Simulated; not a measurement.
# S2ZrRu2, PBE with spin-orbit coupling: a self-consistent calculation at fixed positions

Program: an electronic-structure code (development build), plane waves with its own PAW datasets. The cell is a crystal's, with a point defect. It was generated, and needn't be a real material.

## Input

Lengths are in Å, energies in eV and positions fractional. Keys for the starting density, mixing and convergence are left out.

```yaml
crystal:
  lattice:
    - [0.02664, 3.485947, 0.004147]
    - [3.503677, 0.02664, 0.005608]
    - [1.755669, 1.749277, -5.946675]
  atoms:
    - { symbol: S, position: [0.369635, 0.357985, 0.248639] }
    - { symbol: S, position: [0.638917, 0.645899, 0.721285] }
    - { symbol: Zr, position: [0.989299, 0.016222, 0.990131] }
    - { symbol: Ru, position: [0.796682, 0.262619, 0.469729] }
    - { symbol: Ru, position: [0.247382, 0.749263, 0.502538] }
kpoints:
  mp_grid: { grid: [5, 5, 3], shift: [0.0, 0.5, 0.0] }
magnetization:
  noncollinear: true
  spin_orbit: true
scf:
  occupations: { method: methfessel_paxton, width: 0.0351 }
hamiltonian:
  pseudopotentials: { kind: paw_fr }
  xc: pbe
basis:
  ecutwfc: 420
```

## Result

- Free energy: -17748.7429 eV per cell, -3549.7486 eV per atom (its zero depends on the PAW datasets)
- Energy extrapolated to zero smearing: -17748.7428 eV per cell
- Valence electrons: 56
- k-points at the start of the run: 38
- Spin: spinor wavefunctions, with every site's spin moment under 0.01 μB

Electrons near each atom are the smooth valence density's integral over a sphere (radii in Å: S 1.32, Zr 1.40, Ru 1.40). The spheres may overlap, only waves up to 11 Å⁻¹ are summed, and the values aren't ionic charges.

| Atom | Electrons |
|---|---|
| S 1 | 6.19 |
| S 2 | 6.16 |
| Zr 3 | 9.91 |
| Ru 4 | 16.31 |
| Ru 5 | 16.29 |

Long-wave Fourier components of the smooth valence density, as its integral over the cell times exp(-iG·r), in electrons:

| h k l | d, Å | Re | Im |
|---|---|---|---|
| 0 0 1 | 5.952 | -18.7 | -1.89 |
| 0 1 0 | 3.364 | 1.89 | -0.60 |
| 0 1 1 | 3.358 | 0.82 | -0.71 |
| 1 0 0 | 3.347 | 5.80 | 0.11 |
| 1 0 1 | 3.343 | 1.18 | 0.63 |
| 0 0 2 | 2.976 | 19.5 | 3.05 |
| 0 1 -1 | 2.630 | 10.7 | -1.48 |
| 0 1 2 | 2.622 | 10.6 | 1.00 |
| 1 0 -1 | 2.622 | 3.80 | 0.63 |
| 1 0 2 | 2.616 | 6.97 | 1.40 |
| 1 1 1 | 2.490 | -7.78 | 1.75 |
| 1 -1 0 | 2.452 | -7.73 | 2.29 |
| 1 1 0 | 2.300 | 17.4 | -2.61 |
| 1 1 2 | 2.294 | 18.4 | 0.32 |

This state isn't known to be the ground state.
